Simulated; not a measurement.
# Ti2Hg2Cs2Se6, PBE: a self-consistent calculation at fixed positions

Program: an electronic-structure code (development build), plane waves with its own PAW datasets. The cell is a known structure type with other elements put in, then strained and with its atoms displaced. It was generated, and needn't be a real material.

## Input

Lengths are in Å, energies in eV and positions fractional. Keys for the starting density, mixing and convergence are left out.

```yaml
crystal:
  lattice:
    - [4.325877, 0.00122, 0.031238]
    - [2.160748, -7.823682, -0.019936]
    - [-0.081318, -0.051552, -11.391951]
  atoms:
    - { symbol: Ti, position: [0.980407, 0.99562, 0.995101] }
    - { symbol: Ti, position: [0.015478, 0.006574, 0.493014] }
    - { symbol: Hg, position: [0.476149, 0.084901, 0.749321] }
    - { symbol: Hg, position: [0.550016, 0.925503, 0.246719] }
    - { symbol: Cs, position: [0.737424, 0.516584, 0.758567] }
    - { symbol: Cs, position: [0.26057, 0.479459, 0.243972] }
    - { symbol: Se, position: [0.069885, 0.88087, 0.751024] }
    - { symbol: Se, position: [0.921837, 0.117946, 0.244301] }
    - { symbol: Se, position: [0.353789, 0.247559, 0.94371] }
    - { symbol: Se, position: [0.635501, 0.751798, 0.444129] }
    - { symbol: Se, position: [0.624547, 0.747137, 0.050471] }
    - { symbol: Se, position: [0.390736, 0.246008, 0.557441] }
kpoints:
  mp_grid: { grid: [4, 3, 2], shift: [0.5, 0.5, 0.0] }
magnetization:
  spin_polarized: false
scf:
  occupations: { method: fermi_dirac }
  lower_state_search: "off"
hamiltonian:
  pseudopotentials: { kind: paw }
  xc: pbe
basis:
  ecutwfc: 420
```

## Result

- Free energy: -76789.5290 eV per cell, -6399.1274 eV per atom (its zero depends on the PAW datasets)
- Energy extrapolated to zero smearing: -76789.2920 eV per cell
- Valence electrons: 178
- k-points at the start of the run: 12
- Spin: not polarised

Electrons near each atom are the smooth valence density's integral over a sphere (radii in Å: Ti 1.40, Hg 1.40, Cs 1.40, Se 1.40). The spheres may overlap, only waves up to 11 Å⁻¹ are summed, and the values aren't ionic charges.

| Atom | Electrons |
|---|---|
| Ti 1 | 10.30 |
| Ti 2 | 10.29 |
| Hg 3 | 18.69 |
| Hg 4 | 18.66 |
| Cs 5 | 6.70 |
| Cs 6 | 6.70 |
| Se 7 | 14.98 |
| Se 8 | 15.04 |
| Se 9 | 14.95 |
| Se 10 | 14.92 |
| Se 11 | 14.92 |
| Se 12 | 14.98 |

Long-wave Fourier components of the smooth valence density, as its integral over the cell times exp(-iG·r), in electrons:

| h k l | d, Å | Re | Im |
|---|---|---|---|
| 0 0 1 | 11.391 | 1.94 | 0.55 |
| 0 1 0 | 7.824 | 61.9 | -1.27 |
| 0 1 1 | 6.477 | 15.1 | 0.22 |
| 0 1 -1 | 6.422 | -15.9 | 1.27 |
| 0 0 2 | 5.695 | -11.6 | 0.62 |
| 0 1 2 | 4.625 | -20.0 | 1.70 |
| 0 1 -2 | 4.585 | -17.0 | 1.54 |
| 1 0 0 | 4.170 | -25.5 | 3.66 |
| 1 1 0 | 4.169 | -25.3 | 3.98 |
| 1 0 -1 | 3.936 | -19.9 | 0.72 |
| 1 1 -1 | 3.929 | 16.6 | -0.98 |
| 0 2 0 | 3.912 | -6.64 | -2.22 |
| 1 1 1 | 3.900 | -18.3 | -0.25 |
| 1 0 1 | 3.895 | 22.8 | -1.01 |

This state isn't known to be the ground state.
